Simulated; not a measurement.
# Br5La, PBE: a self-consistent calculation at fixed positions

Program: an electronic-structure code (development build), plane waves with its own PAW datasets. The cell is a known structure type with other elements put in, then strained and with its atoms displaced. It was generated, and needn't be a real material.

## Input

Lengths are in Å, energies in eV and positions fractional. Keys for the starting density, mixing and convergence are left out.

```yaml
crystal:
  lattice:
    - [3.231714, 5.567944, 0.054971]
    - [-3.147836, 5.519516, 0.075901]
    - [-0.017513, 0.063223, 5.322016]
  atoms:
    - { symbol: Br, position: [0.331028, 0.331402, 0.00293] }
    - { symbol: Br, position: [0.666615, 0.649232, 0.995662] }
    - { symbol: Br, position: [0.498689, 0.499673, 0.502829] }
    - { symbol: Br, position: [0.504867, 0.004073, 0.49641] }
    - { symbol: Br, position: [0.007226, 0.486413, 0.502004] }
    - { symbol: La, position: [0.99659, 0.002719, 0.993066] }
kpoints:
  mp_grid: { grid: [3, 4, 4], shift: [0.0, 0.0, 0.0] }
magnetization:
  spin_polarized: false
scf:
  occupations: { method: methfessel_paxton, width: 0.0625 }
  lower_state_search: "off"
hamiltonian:
  pseudopotentials: { kind: paw }
  xc: pbe
basis:
  ecutwfc: 420
```

## Result

- Free energy: -20167.6000 eV per cell, -3361.2667 eV per atom (its zero depends on the PAW datasets)
- Energy extrapolated to zero smearing: -20167.6042 eV per cell
- Valence electrons: 46
- k-points at the start of the run: 26
- Spin: not polarised

Electrons near each atom are the smooth valence density's integral over a sphere (radii in Å: Br 1.40, La 1.40). The spheres may overlap, only waves up to 11 Å⁻¹ are summed, and the values aren't ionic charges.

| Atom | Electrons |
|---|---|
| Br 1 | 5.96 |
| Br 2 | 5.96 |
| Br 3 | 5.92 |
| Br 4 | 5.92 |
| Br 5 | 5.93 |
| La 6 | 7.91 |

Long-wave Fourier components of the smooth valence density, as its integral over the cell times exp(-iG·r), in electrons:

| h k l | d, Å | Re | Im |
|---|---|---|---|
| 1 0 0 | 5.566 | -3.54 | 0.02 |
| 1 1 0 | 5.542 | -3.21 | -0.19 |
| 0 1 0 | 5.493 | -4.06 | -1.10 |
| 0 0 1 | 5.321 | 2.03 | 0.41 |
| 1 1 1 | 3.885 | 6.02 | 0.00 |
| 1 0 1 | 3.857 | 5.38 | 0.48 |
| 0 1 1 | 3.856 | 4.99 | 0.08 |
| 1 0 -1 | 3.835 | 5.65 | -0.12 |
| 1 1 -1 | 3.793 | 5.53 | -0.69 |
| 0 1 -1 | 3.788 | 5.17 | 0.07 |
| 2 1 0 | 3.219 | 7.41 | 0.26 |
| 1 -1 0 | 3.189 | 7.29 | 0.32 |
| 1 2 0 | 3.176 | 7.15 | 1.36 |
| 2 0 0 | 2.783 | 8.23 | -0.21 |

This state isn't known to be the ground state.
